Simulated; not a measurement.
# Cu2Bi2Ba2SeHg, PBEsol: a self-consistent calculation at fixed positions

Program: an electronic-structure code (development build), plane waves with its own PAW datasets. The cell is a stack of two films. It was generated, and needn't be a real material.

## Input

Lengths are in Å, energies in eV and positions fractional. Keys for the starting density, mixing and convergence are left out.

```yaml
crystal:
  lattice:
    - [4.510524, -0.066858, 0.01938]
    - [2.313161, -3.991093, 0.043705]
    - [0.059697, -0.120984, 13.963147]
  atoms:
    - { symbol: Cu, position: [0.479971, 0.679763, 0.273075] }
    - { symbol: Cu, position: [0.263395, 0.287692, 0.653891] }
    - { symbol: Bi, position: [0.654169, 0.503765, 0.666761] }
    - { symbol: Bi, position: [0.281899, 0.229043, 0.275181] }
    - { symbol: Ba, position: [0.901312, 0.942414, 0.472554] }
    - { symbol: Ba, position: [0.873733, 0.967282, 0.104968] }
    - { symbol: Se, position: [0.015056, 0.879133, 0.914519] }
    - { symbol: Hg, position: [0.740457, 0.505657, 0.838672] }
kpoints:
  mp_grid: { grid: [5, 5, 2], shift: [0.0, 0.0, 0.5] }
magnetization:
  spin_polarized: false
scf:
  occupations: { method: fermi_dirac }
  lower_state_search: "off"
hamiltonian:
  pseudopotentials: { kind: paw }
  xc: pbesol
basis:
  ecutwfc: 420
```

## Result

- Free energy: -68479.2768 eV per cell, -8559.9096 eV per atom (its zero depends on the PAW datasets)
- Energy extrapolated to zero smearing: -68479.2236 eV per cell
- Valence electrons: 124
- k-points at the start of the run: 25
- Spin: not polarised

Electrons near each atom are the smooth valence density's integral over a sphere (radii in Å: Cu 1.40, Bi 1.40, Ba 1.40, Se 1.40, Hg 1.40). The spheres may overlap, only waves up to 11 Å⁻¹ are summed, and the values aren't ionic charges.

| Atom | Electrons |
|---|---|
| Cu 1 | 18.72 |
| Cu 2 | 18.58 |
| Bi 3 | 13.20 |
| Bi 4 | 13.16 |
| Ba 5 | 7.33 |
| Ba 6 | 7.46 |
| Se 7 | 15.02 |
| Hg 8 | 18.68 |

Long-wave Fourier components of the smooth valence density, as its integral over the cell times exp(-iG·r), in electrons:

| h k l | d, Å | Re | Im |
|---|---|---|---|
| 0 0 1 | 13.961 | -0.90 | 12.4 |
| 0 0 2 | 6.981 | -34.4 | 5.42 |
| 0 0 3 | 4.654 | 15.6 | 36.1 |
| 1 1 0 | 3.968 | 4.74 | -14.8 |
| 0 1 0 | 3.956 | -15.3 | 1.24 |
| 1 0 0 | 3.869 | -5.62 | 0.49 |
| 1 1 1 | 3.833 | 16.5 | -1.98 |
| 0 1 1 | 3.823 | 20.4 | -2.83 |
| 1 1 -1 | 3.801 | 12.2 | 4.58 |
| 0 1 -1 | 3.789 | -6.01 | 32.6 |
| 1 0 -1 | 3.730 | 29.5 | -1.02 |
| 1 0 1 | 3.727 | 0.60 | 27.8 |
| 0 0 4 | 3.490 | -11.3 | 3.99 |
| 1 1 2 | 3.473 | 20.4 | 43.9 |

This state isn't known to be the ground state.
